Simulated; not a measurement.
# Te2O4La4, a composed functional: a self-consistent calculation at fixed positions

Program: an electronic-structure code (development build), plane waves with its own PAW datasets. The cell is strained, with displaced atoms. It was generated, and needn't be a real material.

## Input

Lengths are in Å, energies in eV and positions fractional. Keys for the starting density, mixing and convergence are left out.

```yaml
crystal:
  lattice:
    - [-0.053693, 8.457492, 0.06287]
    - [4.215816, -0.026846, -0.007297]
    - [2.106074, 2.051027, -6.730869]
  atoms:
    - { symbol: Te, position: [0.965009, 0.980526, 0.010467] }
    - { symbol: Te, position: [0.473821, 0.038703, 3.4e-05] }
    - { symbol: O, position: [0.142177, 0.695975, 0.512515] }
    - { symbol: O, position: [0.629022, 0.786771, 0.516304] }
    - { symbol: O, position: [0.380237, 0.23521, 0.500221] }
    - { symbol: O, position: [0.875682, 0.229553, 0.506648] }
    - { symbol: La, position: [0.15703, 0.340468, 0.291307] }
    - { symbol: La, position: [0.677823, 0.316763, 0.297837] }
    - { symbol: La, position: [0.34184, 0.677367, 0.683309] }
    - { symbol: La, position: [0.824254, 0.663634, 0.696412] }
kpoints:
  mp_grid: { grid: [3, 5, 3], shift: [0.5, 0.0, 0.0] }
magnetization:
  spin_polarized: false
scf:
  occupations: { method: fermi_dirac }
  lower_state_search: "off"
hamiltonian:
  pseudopotentials: { kind: paw }
  xc:
    exchange: { pbe: { weight: 1.0, kappa: 0.95, mu: 0.2465 } }
    correlation: pbe
basis:
  ecutwfc: 420
```

## Result

- Free energy: -41435.1430 eV per cell, -4143.5143 eV per atom (its zero depends on the PAW datasets)
- Energy extrapolated to zero smearing: -41435.1429 eV per cell
- Valence electrons: 100
- k-points at the start of the run: 23
- Spin: not polarised

Electrons near each atom are the smooth valence density's integral over a sphere (radii in Å: Te 1.40, O 0.95, La 1.40). The spheres may overlap, only waves up to 11 Å⁻¹ are summed, and the values aren't ionic charges.

| Atom | Electrons |
|---|---|
| Te 1 | 14.20 |
| Te 2 | 14.19 |
| O 3 | 5.61 |
| O 4 | 5.68 |
| O 5 | 5.62 |
| O 6 | 5.65 |
| La 7 | 8.11 |
| La 8 | 8.17 |
| La 9 | 8.25 |
| La 10 | 8.18 |

Long-wave Fourier components of the smooth valence density, as the integral over the cell of the density times exp(-iG·r), in electrons:

| h k l | d, Å | Re | Im |
|---|---|---|---|
| 1 0 0 | 8.103 | -0.52 | 1.67 |
| 0 0 1 | 6.742 | -5.86 | -0.16 |
| 1 0 1 | 6.114 | 0.57 | -1.44 |
| 1 0 -1 | 4.578 | 0.86 | 2.94 |
| 2 0 0 | 4.052 | 8.85 | 9.13 |
| 0 1 1 | 4.027 | 5.75 | -2.63 |
| 0 1 0 | 4.020 | 12.4 | -1.78 |
| 2 0 1 | 4.018 | 8.41 | 7.06 |
| 1 -1 0 | 3.750 | -2.36 | 0.11 |
| 1 1 1 | 3.716 | 1.63 | 2.05 |
| 1 -1 -1 | 3.506 | 2.99 | -6.52 |
| 1 0 2 | 3.487 | -1.20 | -1.14 |
| 1 1 0 | 3.468 | -2.07 | 5.52 |
| 0 0 2 | 3.371 | 25.0 | -5.11 |

This state isn't known to be the ground state.
